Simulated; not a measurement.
# Bi2O2I2, a composed functional: a self-consistent calculation at fixed positions

Program: an electronic-structure code (development build), plane waves with its own PAW datasets. The cell matches entry 9009164 of the Crystallography Open Database, at 0.982 times its volume per atom.

## Input

Lengths are in Å, energies in eV and positions fractional. Keys for the starting density, mixing and convergence are left out.

```yaml
crystal:
  lattice:
    - [3.960241, 0.0, 0.0]
    - [0.0, 3.960241, 0.0]
    - [0.0, 0.0, 9.072282]
  atoms:
    - { symbol: Bi, position: [0.0, 0.5, 0.132] }
    - { symbol: Bi, position: [0.5, 0.0, 0.868] }
    - { symbol: O, position: [0.0, 0.0, 0.0] }
    - { symbol: O, position: [0.5, 0.5, 0.0] }
    - { symbol: I, position: [0.0, 0.5, 0.668] }
    - { symbol: I, position: [0.5, 0.0, 0.332] }
kpoints:
  mp_grid: { grid: [5, 5, 2], shift: [0.0, 0.0, 0.0] }
magnetization:
  spin_polarized: false
scf:
  occupations: { method: fermi_dirac, width: 0.1346 }
  lower_state_search: "off"
hamiltonian:
  pseudopotentials: { kind: paw }
  xc: { exchange: { b88: 0.2, rpw86: 0.8 }, correlation: lyp }
basis:
  ecutwfc: 420
```

## Result

- Free energy: -41172.9114 eV per cell, -6862.1519 eV per atom (its zero depends on the PAW datasets)
- Energy extrapolated to zero smearing: -41172.9109 eV per cell
- Valence electrons: 76
- k-points at the start of the run: 12
- Spin: not polarised

Electrons near each atom are the smooth valence density's integral over a sphere (radii in Å: Bi 1.40, O 0.95, I 1.40). The spheres may overlap, only waves up to 11 Å⁻¹ are summed, and the values aren't ionic charges.

| Atom | Electrons |
|---|---|
| Bi 1 | 12.66 |
| Bi 2 | 12.66 |
| O 3 | 5.70 |
| O 4 | 5.70 |
| I 5 | 15.14 |
| I 6 | 15.14 |

Long-wave Fourier components of the smooth valence density, as its integral over the cell times exp(-iG·r), in electrons:

| h k l | d, Å | Re | Im |
|---|---|---|---|
| 0 0 1 | 9.072 | 14.4 | 0.00 |
| 0 0 2 | 4.536 | -4.94 | 0.00 |
| 0 1 1 | 3.630 | 0.00 | -6.72 |
| 0 1 -1 | 3.630 | 0.00 | 6.72 |
| 1 0 1 | 3.630 | 0.00 | 6.72 |
| 1 0 -1 | 3.630 | 0.00 | -6.72 |
| 0 0 3 | 3.024 | 16.8 | 0.00 |
| 0 1 2 | 2.983 | 0.00 | 32.8 |
| 0 1 -2 | 2.983 | 0.00 | -32.8 |
| 1 0 2 | 2.983 | 0.00 | -32.8 |
| 1 0 -2 | 2.983 | 0.00 | 32.8 |
| 1 1 0 | 2.800 | -24.9 | 0.00 |
| 1 -1 0 | 2.800 | -24.9 | 0.00 |
| 1 1 1 | 2.676 | 8.03 | 0.00 |

This state isn't known to be the ground state.
